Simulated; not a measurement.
# Al2C2Mg, r2SCAN: a self-consistent calculation at fixed positions

Program: an electronic-structure code (development build), plane waves with its own PAW datasets. The cell is a crystal's, with a point defect. It was generated, and needn't be a real material.

## Input

Lengths are in Å, energies in eV and positions fractional. Keys for the starting density, mixing and convergence are left out.

```yaml
crystal:
  lattice:
    - [3.317097, -0.034248, 0.034866]
    - [-1.688208, 2.909416, 0.006188]
    - [0.060058, 0.046982, 5.844462]
  atoms:
    - { symbol: Al, position: [0.264057, 0.629475, 0.39017] }
    - { symbol: C, position: [0.651944, 0.292314, 0.592296] }
    - { symbol: Al, position: [0.357356, 0.677431, 0.726338] }
    - { symbol: C, position: [0.660504, 0.335356, 0.274143] }
    - { symbol: Mg, position: [0.996804, 0.992438, 0.995289] }
kpoints:
  mp_grid: { grid: [6, 6, 3], shift: [0.0, 0.5, 0.5] }
magnetization:
  spin_polarized: false
scf:
  occupations: { method: fermi_dirac }
  lower_state_search: "off"
hamiltonian:
  pseudopotentials: { kind: paw }
  xc: r2scan
basis:
  ecutwfc: 500
```

## Result

- Free energy: -3504.9204 eV per cell, -700.9841 eV per atom (its zero depends on the PAW datasets)
- Energy extrapolated to zero smearing: -3504.9084 eV per cell
- Valence electrons: 24
- k-points at the start of the run: 54
- Spin: not polarised

Electrons near each atom are the smooth valence density's integral over a sphere (radii in Å: Al 1.40, C 1.06, Mg 1.40). The spheres may overlap, only waves up to 11 Å⁻¹ are summed, and the values aren't ionic charges.

| Atom | Electrons |
|---|---|
| Al 1 | 3.24 |
| C 2 | 3.92 |
| Al 3 | 3.16 |
| C 4 | 3.92 |
| Mg 5 | 9.23 |

Long-wave Fourier components of the smooth valence density, as its integral over the cell times exp(-iG·r), in electrons:

| h k l | d, Å | Re | Im |
|---|---|---|---|
| 0 0 1 | 5.843 | 3.69 | -0.66 |
| 0 0 2 | 2.921 | 5.10 | -0.77 |
| 1 -1 0 | 2.903 | 3.85 | -3.23 |
| 0 1 0 | 2.892 | 4.57 | -3.10 |
| 1 0 0 | 2.851 | 4.05 | 3.13 |
| 1 -1 1 | 2.610 | 6.91 | 1.61 |
| 0 1 1 | 2.609 | 6.58 | 2.99 |
| 1 -1 -1 | 2.589 | 9.01 | 0.85 |
| 1 0 1 | 2.589 | 8.60 | -0.88 |
| 0 1 -1 | 2.575 | 8.08 | 1.13 |
| 1 0 -1 | 2.536 | 6.79 | -1.70 |
| 0 1 2 | 2.072 | 5.46 | 1.49 |
| 1 -1 2 | 2.070 | 5.50 | 1.76 |
| 1 0 2 | 2.068 | 6.76 | 0.20 |

This state isn't known to be the ground state.
